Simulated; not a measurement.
# Zn18O17, r2SCAN: a self-consistent calculation at fixed positions

Program: an electronic-structure code (development build), plane waves with its own PAW datasets. The cell is a crystal's, with a point defect. It was generated, and needn't be a real material.

## Input

Lengths are in Å, energies in eV and positions fractional. Keys for the starting density, mixing and convergence are left out.

```yaml
crystal:
  lattice:
    - [9.77564773, 0.0, 0.0]
    - [-4.88782386, 8.46595927, 0.0]
    - [0.0, 0.0, 5.26255703]
  atoms:
    - { symbol: Zn, position: [0.111111111, 0.888888889, 0.0] }
    - { symbol: Zn, position: [0.111111111, 0.222222222, 0.0] }
    - { symbol: Zn, position: [0.122015198, 0.561007599, 0.005937275], spin: 0.25 }
    - { symbol: Zn, position: [0.444444444, 0.888888889, 0.0] }
    - { symbol: Zn, position: [0.444444444, 0.222222222, 0.0] }
    - { symbol: Zn, position: [0.444444444, 0.555555556, 0.0] }
    - { symbol: Zn, position: [0.777777778, 0.888888889, 0.0] }
    - { symbol: Zn, position: [0.772325735, 0.211318136, 0.005937275], spin: 0.25 }
    - { symbol: Zn, position: [0.772325735, 0.561007599, 0.005937275], spin: 0.25 }
    - { symbol: Zn, position: [0.222222222, 0.777777778, 0.5] }
    - { symbol: Zn, position: [0.222222222, 0.111111111, 0.5] }
    - { symbol: Zn, position: [0.222222222, 0.444444444, 0.5] }
    - { symbol: Zn, position: [0.555555556, 0.777777778, 0.5] }
    - { symbol: Zn, position: [0.555555556, 0.111111111, 0.5] }
    - { symbol: Zn, position: [0.555555556, 0.444444444, 0.5] }
    - { symbol: Zn, position: [0.888888889, 0.777777778, 0.5] }
    - { symbol: Zn, position: [0.888888889, 0.111111111, 0.5] }
    - { symbol: Zn, position: [0.888888889, 0.444444444, 0.48148087], spin: 0.25 }
    - { symbol: O, position: [0.111111111, 0.888888889, 0.379] }
    - { symbol: O, position: [0.111111111, 0.222222222, 0.379] }
    - { symbol: O, position: [0.111111111, 0.555555556, 0.379] }
    - { symbol: O, position: [0.444444444, 0.888888889, 0.379] }
    - { symbol: O, position: [0.444444444, 0.222222222, 0.379] }
    - { symbol: O, position: [0.444444444, 0.555555556, 0.379] }
    - { symbol: O, position: [0.777777778, 0.888888889, 0.379] }
    - { symbol: O, position: [0.777777778, 0.222222222, 0.379] }
    - { symbol: O, position: [0.777777778, 0.555555556, 0.379] }
    - { symbol: O, position: [0.222222222, 0.777777778, 0.879] }
    - { symbol: O, position: [0.222222222, 0.111111111, 0.879] }
    - { symbol: O, position: [0.222222222, 0.444444444, 0.879] }
    - { symbol: O, position: [0.555555556, 0.777777778, 0.879] }
    - { symbol: O, position: [0.555555556, 0.111111111, 0.879] }
    - { symbol: O, position: [0.555555556, 0.444444444, 0.879] }
    - { symbol: O, position: [0.888888889, 0.777777778, 0.879] }
    - { symbol: O, position: [0.888888889, 0.111111111, 0.879] }
kpoints:
  mp_grid: { grid: [2, 2, 4], shift: [0.0, 0.0, 0.5] }
magnetization:
  spin_polarized: true
scf:
  occupations: { method: fermi_dirac }
hamiltonian:
  pseudopotentials: { kind: paw }
  xc: r2scan
basis:
  ecutwfc: 500
total_charge: 1
```

## Result

- Free energy: -69545.5267 eV per cell, -1987.0150 eV per atom (its zero depends on the PAW datasets)
- Energy extrapolated to zero smearing: -69545.5049 eV per cell
- Valence electrons: 317
- k-points at the start of the run: 4
- Spin: collinear

Electrons near each atom are the smooth valence density's integral over a sphere (radii in Å: Zn 1.40, O 0.95). The spheres may overlap, only waves up to 11 Å⁻¹ are summed, and the values aren't ionic charges. The spin moments are the program's own, from other spheres that don't overlap.

| Atom | Electrons | Spin moment, μB |
|---|---|---|
| Zn 1 | 11.73 | 0.00 |
| Zn 2 | 11.73 | 0.00 |
| Zn 3 | 11.59 | 0.01 |
| Zn 4 | 11.74 | 0.00 |
| Zn 5 | 11.73 | 0.00 |
| Zn 6 | 11.74 | 0.00 |
| Zn 7 | 11.74 | 0.00 |
| Zn 8 | 11.59 | 0.01 |
| Zn 9 | 11.59 | 0.01 |
| Zn 10 | 11.73 | 0.00 |
| Zn 11 | 11.73 | 0.00 |
| Zn 12 | 11.73 | 0.00 |
| Zn 13 | 11.74 | 0.00 |
| Zn 14 | 11.73 | 0.00 |
| Zn 15 | 11.73 | 0.00 |
| Zn 16 | 11.73 | 0.00 |
| Zn 17 | 11.73 | 0.00 |
| Zn 18 | 11.57 | 0.01 |
| O 19 | 5.73 | 0.00 |
| O 20 | 5.73 | 0.00 |
| O 21 | 5.73 | 0.04 |
| O 22 | 5.73 | 0.00 |
| O 23 | 5.73 | 0.00 |
| O 24 | 5.73 | 0.00 |
| O 25 | 5.73 | 0.00 |
| O 26 | 5.73 | 0.04 |
| O 27 | 5.73 | 0.04 |
| O 28 | 5.73 | 0.02 |
| O 29 | 5.73 | 0.00 |
| O 30 | 5.73 | 0.02 |
| O 31 | 5.73 | 0.00 |
| O 32 | 5.73 | 0.02 |
| O 33 | 5.73 | 0.02 |
| O 34 | 5.73 | 0.02 |
| O 35 | 5.73 | 0.02 |

Long-wave Fourier components of the smooth valence density, as its integral over the cell times exp(-iG·r), in electrons:

| h k l | d, Å | Re | Im |
|---|---|---|---|
| 0 1 0 | 8.466 | 6.63 | 2.89 |
| 1 -1 0 | 8.466 | 6.63 | 2.89 |
| 1 0 0 | 8.466 | -5.82 | -4.30 |
| 0 0 1 | 5.263 | -4.07 | -6.22 |
| 1 1 0 | 4.888 | 3.61 | 6.25 |
| 1 -2 0 | 4.888 | -7.22 | 0.00 |
| 2 -1 0 | 4.888 | 3.61 | 6.25 |
| 0 1 1 | 4.469 | 2.75 | 7.19 |
| 0 1 -1 | 4.469 | 6.24 | -3.05 |
| 1 0 1 | 4.469 | -0.48 | -6.93 |
| 1 0 -1 | 4.469 | -7.60 | 1.21 |
| 1 -1 1 | 4.469 | 2.75 | 7.19 |
| 1 -1 -1 | 4.469 | 6.24 | -3.05 |
| 0 2 0 | 4.233 | -4.52 | -5.53 |

This state isn't known to be the ground state.
